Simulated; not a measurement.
# Ir6C6Ca3, PBE: a self-consistent calculation at fixed positions

Program: an electronic-structure code (development build), plane waves with its own PAW datasets. The cell is a known structure type with other elements put in, then strained and with its atoms displaced. It was generated, and needn't be a real material.

## Input

Lengths are in Å, energies in eV and positions fractional. Keys for the starting density, mixing and convergence are left out.

```yaml
crystal:
  lattice:
    - [6.091047, -0.019671, -0.015424]
    - [-3.062559, 5.309132, -0.026887]
    - [-0.016406, -0.042496, 6.458645]
  atoms:
    - { symbol: Ir, position: [0.14925, 0.010271, 0.160187] }
    - { symbol: Ir, position: [0.987344, 0.133522, 0.829691] }
    - { symbol: Ir, position: [0.871188, 0.87443, 0.486908] }
    - { symbol: Ir, position: [0.518042, 0.97924, 0.665169] }
    - { symbol: Ir, position: [0.007119, 0.521542, 0.34853] }
    - { symbol: Ir, position: [0.490039, 0.483563, 0.998921] }
    - { symbol: C, position: [0.261132, 0.893074, 0.444167] }
    - { symbol: C, position: [0.107995, 0.343245, 0.128318] }
    - { symbol: C, position: [0.666758, 0.805052, 0.788655] }
    - { symbol: C, position: [0.890266, 0.225832, 0.550808] }
    - { symbol: C, position: [0.337426, 0.127872, 0.875268] }
    - { symbol: C, position: [0.770502, 0.655685, 0.203522] }
    - { symbol: Ca, position: [0.621148, 0.025136, 0.183979] }
    - { symbol: Ca, position: [0.012673, 0.619222, 0.832028] }
    - { symbol: Ca, position: [0.412136, 0.392126, 0.503036] }
kpoints:
  mp_grid: { grid: [4, 4, 3], shift: [0.5, 0.0, 0.0] }
magnetization:
  spin_polarized: false
scf:
  occupations: { method: fermi_dirac }
  lower_state_search: "off"
hamiltonian:
  pseudopotentials: { kind: paw }
  xc: pbe
basis:
  ecutwfc: 420
```

## Result

- Free energy: -78565.8408 eV per cell, -5237.7227 eV per atom (its zero depends on the PAW datasets)
- Energy extrapolated to zero smearing: -78565.7461 eV per cell
- Valence electrons: 156
- k-points at the start of the run: 24
- Spin: not polarised

Electrons near each atom are the smooth valence density's integral over a sphere (radii in Å: Ir 1.40, C 1.06, Ca 1.40). The spheres may overlap, only waves up to 11 Å⁻¹ are summed, and the values aren't ionic charges.

| Atom | Electrons |
|---|---|
| Ir 1 | 16.36 |
| Ir 2 | 16.56 |
| Ir 3 | 16.36 |
| Ir 4 | 16.55 |
| Ir 5 | 16.29 |
| Ir 6 | 16.30 |
| C 7 | 3.85 |
| C 8 | 3.73 |
| C 9 | 4.02 |
| C 10 | 3.88 |
| C 11 | 3.82 |
| C 12 | 3.80 |
| Ca 13 | 8.64 |
| Ca 14 | 8.58 |
| Ca 15 | 8.57 |

Long-wave Fourier components of the smooth valence density, as its integral over the cell times exp(-iG·r), in electrons:

| h k l | d, Å | Re | Im |
|---|---|---|---|
| 0 0 1 | 6.458 | -1.80 | -0.31 |
| 0 1 0 | 5.299 | 18.2 | -0.42 |
| 1 -1 0 | 5.296 | 15.1 | 1.66 |
| 1 0 0 | 5.266 | 15.5 | 0.80 |
| 0 1 -1 | 4.123 | -10.5 | -21.8 |
| 1 0 -1 | 4.103 | -0.29 | -0.27 |
| 1 -1 1 | 4.099 | 0.20 | -2.56 |
| 1 -1 -1 | 4.091 | 28.8 | -1.60 |
| 0 1 1 | 4.070 | -2.45 | -0.99 |
| 1 0 1 | 4.059 | -12.6 | -20.4 |
| 0 0 2 | 3.229 | 0.63 | 2.40 |
| 1 -2 0 | 3.064 | -10.0 | 10.1 |
| 1 1 0 | 3.047 | -8.85 | 5.70 |
| 2 -1 0 | 3.045 | -14.6 | -2.20 |

This state isn't known to be the ground state.
